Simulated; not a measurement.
# CsCl, r2SCANh: a self-consistent calculation at fixed positions

Program: an electronic-structure code (development build), plane waves with its own PAW datasets. The cell is a known structure type with other elements put in, at an estimated volume. It was generated, and needn't be a real material.

## Input

Lengths are in Å, energies in eV and positions fractional. Keys for the starting density, mixing and convergence are left out.

```yaml
crystal:
  lattice:
    - [0.0, 3.212717, 3.212717]
    - [3.212717, 0.0, 3.212717]
    - [3.212717, 3.212717, 0.0]
  atoms:
    - { symbol: Cs, position: [0.0, 0.0, 0.0] }
    - { symbol: Cl, position: [0.5, 0.5, 0.5] }
kpoints:
  mp_grid: { grid: [3, 3, 3], shift: [0, 0, 0] }
magnetization:
  spin_polarized: false
scf:
  occupations: { method: methfessel_paxton, width: 0.0144 }
hamiltonian:
  pseudopotentials: { kind: paw }
  xc: r2scanh
basis:
  ecutwfc: 500
```

## Result

The hybrid ran on the mesh above. Its free energy and density were then corrected to a 5×5×5 mesh, by adding the change that an r2SCAN run showed between the two meshes.

- Free energy: -6773.6458 eV per cell, -3386.8229 eV per atom (its zero depends on the PAW datasets)
- Valence electrons: 16
- k-points at the start of the run: 4
- Spin: not polarised

Electrons near each atom are the smooth valence density's integral over a sphere (radii in Å: Cs 1.40, Cl 1.28). The spheres may overlap, only waves up to 11 Å⁻¹ are summed, and the values aren't ionic charges.

| Atom | Electrons |
|---|---|
| Cs 1 | 6.74 |
| Cl 2 | 6.30 |

Long-wave Fourier components of the smooth valence density, as its integral over the cell times exp(-iG·r), in electrons:

| h k l | d, Å | Re | Im |
|---|---|---|---|
| 0 0 1 | 3.710 | -0.33 | 0.00 |
| 0 1 0 | 3.710 | -0.33 | 0.00 |
| 1 0 0 | 3.710 | -0.33 | 0.00 |
| 1 1 1 | 3.710 | -0.33 | 0.00 |
| 0 1 1 | 3.213 | 7.39 | 0.00 |
| 1 0 1 | 3.213 | 7.39 | 0.00 |
| 1 1 0 | 3.213 | 7.39 | 0.00 |
| 0 1 -1 | 2.272 | 3.31 | 0.00 |
| 1 0 -1 | 2.272 | 3.31 | 0.00 |
| 1 1 2 | 2.272 | 3.31 | 0.00 |
| 1 2 1 | 2.272 | 3.31 | 0.00 |
| 1 -1 0 | 2.272 | 3.31 | 0.00 |
| 2 1 1 | 2.272 | 3.31 | 0.00 |
| 1 1 -1 | 1.937 | -0.73 | 0.00 |

This state isn't known to be the ground state.
